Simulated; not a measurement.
# Cu2Cl2O2, a composed functional +U: a self-consistent calculation at fixed positions

Program: an electronic-structure code (development build), plane waves with its own PAW datasets. The cell is a known structure type with other elements put in, at an estimated volume. It was generated, and needn't be a real material.

## Input

Lengths are in Å, energies in eV and positions fractional. Keys for the starting density, mixing and convergence are left out.

```yaml
crystal:
  lattice:
    - [3.81632231, 0.0, 0.0]
    - [0.0, 7.78529763, 0.0]
    - [0.0, 0.0, 3.35836327]
  atoms:
    - { symbol: Cu, position: [0.0, 0.097, 0.5] }
    - { symbol: Cu, position: [0.5, 0.903, 0.0] }
    - { symbol: Cl, position: [0.0, 0.305, 0.0] }
    - { symbol: Cl, position: [0.5, 0.695, 0.5] }
    - { symbol: O, position: [0.0, 0.917, 0.0] }
    - { symbol: O, position: [0.5, 0.083, 0.5] }
kpoints:
  mp_grid: { grid: [5, 3, 5], shift: [0.5, 0.0, 0.5] }
magnetization:
  spin_polarized: false
scf:
  occupations: { method: gaussian, width: 0.0155 }
  lower_state_search: "off"
hamiltonian:
  pseudopotentials: { kind: paw }
  xc: { exchange: { rpbe: 0.64, b88: 0.36 }, correlation: vwn5 }
  hubbard:
    projectors: all-electron-ortho-atomic
    sites: [{ species: Cu, l: d, u_eff: 2.37 }]
basis:
  ecutwfc: 420
```

## Result

- Free energy: -16679.8266 eV per cell, -2779.9711 eV per atom (its zero depends on the PAW datasets)
- Energy extrapolated to zero smearing: -16679.8256 eV per cell
- Valence electrons: 64
- k-points at the start of the run: 18
- Spin: not polarised

Electrons near each atom are the smooth valence density's integral over a sphere (radii in Å: Cu 1.40, Cl 1.28, O 0.95). The spheres may overlap, only waves up to 11 Å⁻¹ are summed, and the values aren't ionic charges.

| Atom | Electrons |
|---|---|
| Cu 1 | 18.88 |
| Cu 2 | 18.88 |
| Cl 3 | 6.16 |
| Cl 4 | 6.16 |
| O 5 | 5.60 |
| O 6 | 5.60 |

Eigenvalues of the Hubbard occupation matrices (for one spin):

- Cu 1 3d: 0.79 0.90 0.99 0.99 0.99
- Cu 2 3d: 0.79 0.90 0.99 0.99 0.99

Long-wave Fourier components of the smooth valence density, as its integral over the cell times exp(-iG·r), in electrons:

| h k l | d, Å | Re | Im |
|---|---|---|---|
| 0 1 0 | 7.785 | 35.2 | 0.00 |
| 0 2 0 | 3.893 | 8.76 | 0.00 |
| 1 1 0 | 3.427 | 0.00 | -20.3 |
| 1 -1 0 | 3.427 | 0.00 | 20.3 |
| 0 1 1 | 3.084 | 0.00 | 14.3 |
| 0 1 -1 | 3.084 | 0.00 | 14.3 |
| 1 2 0 | 2.725 | 0.00 | -15.1 |
| 1 -2 0 | 2.725 | 0.00 | 15.1 |
| 0 3 0 | 2.595 | -2.12 | 0.00 |
| 0 2 1 | 2.543 | 0.00 | 35.1 |
| 0 2 -1 | 2.543 | 0.00 | 35.1 |
| 1 0 1 | 2.521 | -13.5 | 0.00 |
| 1 0 -1 | 2.521 | -13.5 | 0.00 |
| 1 1 1 | 2.398 | -16.2 | 0.00 |

This state isn't known to be the ground state.
